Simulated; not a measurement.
# Sr2CrBrO2, a composed functional: a self-consistent calculation at fixed positions

Program: an electronic-structure code (development build), plane waves with its own PAW datasets. The cell is a known structure type with other elements put in, at an estimated volume. It was generated, and needn't be a real material.

## Input

Lengths are in Å, energies in eV and positions fractional. Keys for the starting density, mixing and convergence are left out.

```yaml
crystal:
  lattice:
    - [2.034056, 3.523084, 0.0]
    - [-2.034056, 3.523084, 0.0]
    - [-2.034056, 1.174358, 9.609003]
  atoms:
    - { symbol: Sr, position: [0.7467, 0.5066, 0.2401] }
    - { symbol: Sr, position: [0.2533, 0.4934, 0.7599] }
    - { symbol: Cr, position: [0.5, 0.0, 0.5], spin: 3.0 }
    - { symbol: Br, position: [0.0, 0.0, 0.0] }
    - { symbol: O, position: [0.436, 0.128, 0.308] }
    - { symbol: O, position: [0.564, 0.872, 0.692] }
kpoints:
  mp_grid: { grid: [3, 3, 1], shift: [0, 0, 0] }
magnetization:
  spin_polarized: true
scf:
  occupations: { method: fermi_dirac }
hamiltonian:
  pseudopotentials: { kind: paw }
  xc:
    exchange: pbe
    correlation: pbe
    exx: { coeff: 0.124, omega: 0.3 }
basis:
  ecutwfc: 420
```

## Result

The hybrid ran on the mesh above. Its free energy and density were then corrected to a 5×5×2 mesh, by adding the change that a PBE run showed between the two meshes.

- Free energy: -14394.0544 eV per cell, -2399.0091 eV per atom (its zero depends on the PAW datasets)
- Valence electrons: 53
- k-points at the start of the run: 4
- Spin: collinear
- Total spin moment of the cell: about 3.8 μB

Electrons near each atom are the smooth valence density's integral over a sphere (radii in Å: Sr 1.40, Cr 1.40, Br 1.40, O 0.95). The spheres may overlap, only waves up to 11 Å⁻¹ are summed, and the values aren't ionic charges. The spin moments are the program's own, from other spheres that don't overlap.

| Atom | Electrons | Spin moment, μB |
|---|---|---|
| Sr 1 | 8.10 | 0.00 |
| Sr 2 | 8.10 | 0.00 |
| Cr 3 | 13.69 | 2.52 |
| Br 4 | 6.14 | 0.00 |
| O 5 | 5.73 | -0.02 |
| O 6 | 5.73 | -0.02 |

Long-wave Fourier components of the smooth valence density, as its integral over the cell times exp(-iG·r), in electrons:

| h k l | d, Å | Re | Im |
|---|---|---|---|
| 0 0 1 | 9.609 | -10.0 | 0.00 |
| 0 0 2 | 4.804 | -5.35 | 0.00 |
| 0 1 1 | 3.497 | -15.9 | 0.00 |
| 1 0 0 | 3.497 | -16.0 | 0.00 |
| 1 1 0 | 3.497 | -16.0 | 0.00 |
| 0 1 0 | 3.422 | 9.75 | 0.00 |
| 1 0 -1 | 3.422 | 9.80 | 0.00 |
| 1 1 1 | 3.422 | 9.80 | 0.00 |
| 0 0 3 | 3.203 | 0.05 | 0.00 |
| 0 1 2 | 3.165 | 22.3 | 0.00 |
| 1 0 1 | 3.165 | 22.3 | 0.00 |
| 1 1 -1 | 3.165 | 22.3 | 0.00 |
| 0 1 -1 | 3.006 | -3.40 | 0.00 |
| 1 0 -2 | 3.006 | -3.43 | 0.00 |

This state isn't known to be the ground state.
